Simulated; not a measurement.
# Sn2Ta6, PBE: a self-consistent calculation at fixed positions

Program: an electronic-structure code (development build), plane waves with its own PAW datasets. The cell is strained, with displaced atoms. It was generated, and needn't be a real material.

## Input

Lengths are in Å, energies in eV and positions fractional. Keys for the starting density, mixing and convergence are left out.

```yaml
crystal:
  lattice:
    - [5.348021, -0.000338, -0.009441]
    - [-0.000338, 5.244196, 0.004709]
    - [-0.009441, 0.004709, 5.324092]
  atoms:
    - { symbol: Sn, position: [0.987866, 0.9896, 0.00625] }
    - { symbol: Sn, position: [0.500753, 0.497155, 0.496983] }
    - { symbol: Ta, position: [0.258455, 0.999587, 0.493823] }
    - { symbol: Ta, position: [0.492727, 0.75741, 0.003264] }
    - { symbol: Ta, position: [0.748754, 0.995525, 0.502221] }
    - { symbol: Ta, position: [0.495946, 0.253179, 0.989893] }
    - { symbol: Ta, position: [0.002477, 0.512582, 0.754998] }
    - { symbol: Ta, position: [0.992786, 0.488219, 0.258969] }
kpoints:
  mp_grid: { grid: [4, 4, 4], shift: [0.0, 0.0, 0.0] }
magnetization:
  spin_polarized: false
scf:
  occupations: { method: fermi_dirac }
  lower_state_search: "off"
hamiltonian:
  pseudopotentials: { kind: paw }
  xc: pbe
basis:
  ecutwfc: 420
```

## Result

- Free energy: -71642.2258 eV per cell, -8955.2782 eV per atom (its zero depends on the PAW datasets)
- Energy extrapolated to zero smearing: -71642.0951 eV per cell
- Valence electrons: 106
- k-points at the start of the run: 36
- Spin: not polarised

Electrons near each atom are the smooth valence density's integral over a sphere (radii in Å: Sn 1.40, Ta 1.40). The spheres may overlap, only waves up to 11 Å⁻¹ are summed, and the values aren't ionic charges.

| Atom | Electrons |
|---|---|
| Sn 1 | 12.61 |
| Sn 2 | 12.61 |
| Ta 3 | 11.28 |
| Ta 4 | 11.32 |
| Ta 5 | 11.29 |
| Ta 6 | 11.30 |
| Ta 7 | 11.28 |
| Ta 8 | 11.29 |

Long-wave Fourier components of the smooth valence density, as its integral over the cell times exp(-iG·r), in electrons:

| h k l | d, Å | Re | Im |
|---|---|---|---|
| 1 0 0 | 5.348 | -0.66 | 0.52 |
| 0 0 1 | 5.324 | -0.29 | -0.47 |
| 0 1 0 | 5.244 | 0.30 | 0.90 |
| 1 0 -1 | 3.780 | 2.96 | 0.58 |
| 1 0 1 | 3.767 | 3.18 | -0.47 |
| 1 -1 0 | 3.745 | 2.10 | -0.42 |
| 1 1 0 | 3.744 | 2.00 | 1.30 |
| 0 1 1 | 3.740 | 2.64 | 0.19 |
| 0 1 -1 | 3.733 | 3.75 | 1.04 |
| 1 -1 -1 | 3.068 | -0.74 | 0.67 |
| 1 1 -1 | 3.064 | 2.97 | 1.62 |
| 1 1 1 | 3.061 | -1.70 | 0.61 |
| 1 -1 1 | 3.058 | 0.94 | -0.20 |
| 2 0 0 | 2.674 | 26.0 | 2.70 |

This state isn't known to be the ground state.
